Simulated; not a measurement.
# La4N4, HSE06: a self-consistent calculation at fixed positions

Program: an electronic-structure code (development build), plane waves with its own PAW datasets. The cell is a known structure type with other elements put in, at an estimated volume. It was generated, and needn't be a real material.

## Input

Lengths are in Å, energies in eV and positions fractional. Keys for the starting density, mixing and convergence are left out.

```yaml
crystal:
  lattice:
    - [7.854275, 0.0, 0.0]
    - [0.0, 3.739685, 0.0]
    - [0.0, 0.0, 5.642331]
  atoms:
    - { symbol: La, position: [0.1801, 0.25, 0.1136] }
    - { symbol: La, position: [0.3199, 0.75, 0.6136] }
    - { symbol: La, position: [0.6801, 0.25, 0.3864] }
    - { symbol: La, position: [0.8199, 0.75, 0.8864] }
    - { symbol: "N", position: [0.0303, 0.25, 0.6087] }
    - { symbol: "N", position: [0.4697, 0.75, 0.1087] }
    - { symbol: "N", position: [0.5303, 0.25, 0.8913] }
    - { symbol: "N", position: [0.9697, 0.75, 0.3913] }
kpoints:
  mp_grid: { grid: [2, 3, 2], shift: [0, 0, 0] }
magnetization:
  spin_polarized: false
scf:
  occupations: { method: gaussian, width: 0.0531 }
hamiltonian:
  pseudopotentials: { kind: paw }
  xc: hse06
basis:
  ecutwfc: 420
```

## Result

The hybrid ran on the mesh above. Its free energy and density were then corrected to a 3×5×3 mesh, by adding the change that a PBE run showed between the two meshes.

- Free energy: -26549.8523 eV per cell, -3318.7315 eV per atom (its zero depends on the PAW datasets)
- Valence electrons: 64
- k-points at the start of the run: 8
- Spin: not polarised

Electrons near each atom are the smooth valence density's integral over a sphere (radii in Å: La 1.40, N 1.02). The spheres may overlap, only waves up to 11 Å⁻¹ are summed, and the values aren't ionic charges.

| Atom | Electrons |
|---|---|
| La 1 | 8.15 |
| La 2 | 8.15 |
| La 3 | 8.15 |
| La 4 | 8.15 |
| N 5 | 4.41 |
| N 6 | 4.41 |
| N 7 | 4.41 |
| N 8 | 4.41 |

Long-wave Fourier components of the smooth valence density, as its integral over the cell times exp(-iG·r), in electrons:

| h k l | d, Å | Re | Im |
|---|---|---|---|
| 1 0 1 | 4.582 | -4.47 | 0.00 |
| 1 0 -1 | 4.582 | -4.47 | 0.00 |
| 2 0 0 | 3.927 | 0.43 | 0.00 |
| 2 0 1 | 3.223 | -5.33 | 0.00 |
| 2 0 -1 | 3.223 | 5.33 | 0.00 |
| 0 1 1 | 3.117 | -2.18 | 0.00 |
| 0 1 -1 | 3.117 | 2.18 | 0.00 |
| 1 1 1 | 2.897 | -8.20 | 0.00 |
| 1 1 -1 | 2.897 | -8.20 | 0.00 |
| 1 -1 1 | 2.897 | 8.20 | 0.00 |
| 1 -1 -1 | 2.897 | 8.20 | 0.00 |
| 0 0 2 | 2.821 | 4.24 | 0.00 |
| 2 1 0 | 2.708 | -14.6 | 0.00 |
| 2 -1 0 | 2.708 | 14.6 | 0.00 |

This state isn't known to be the ground state.
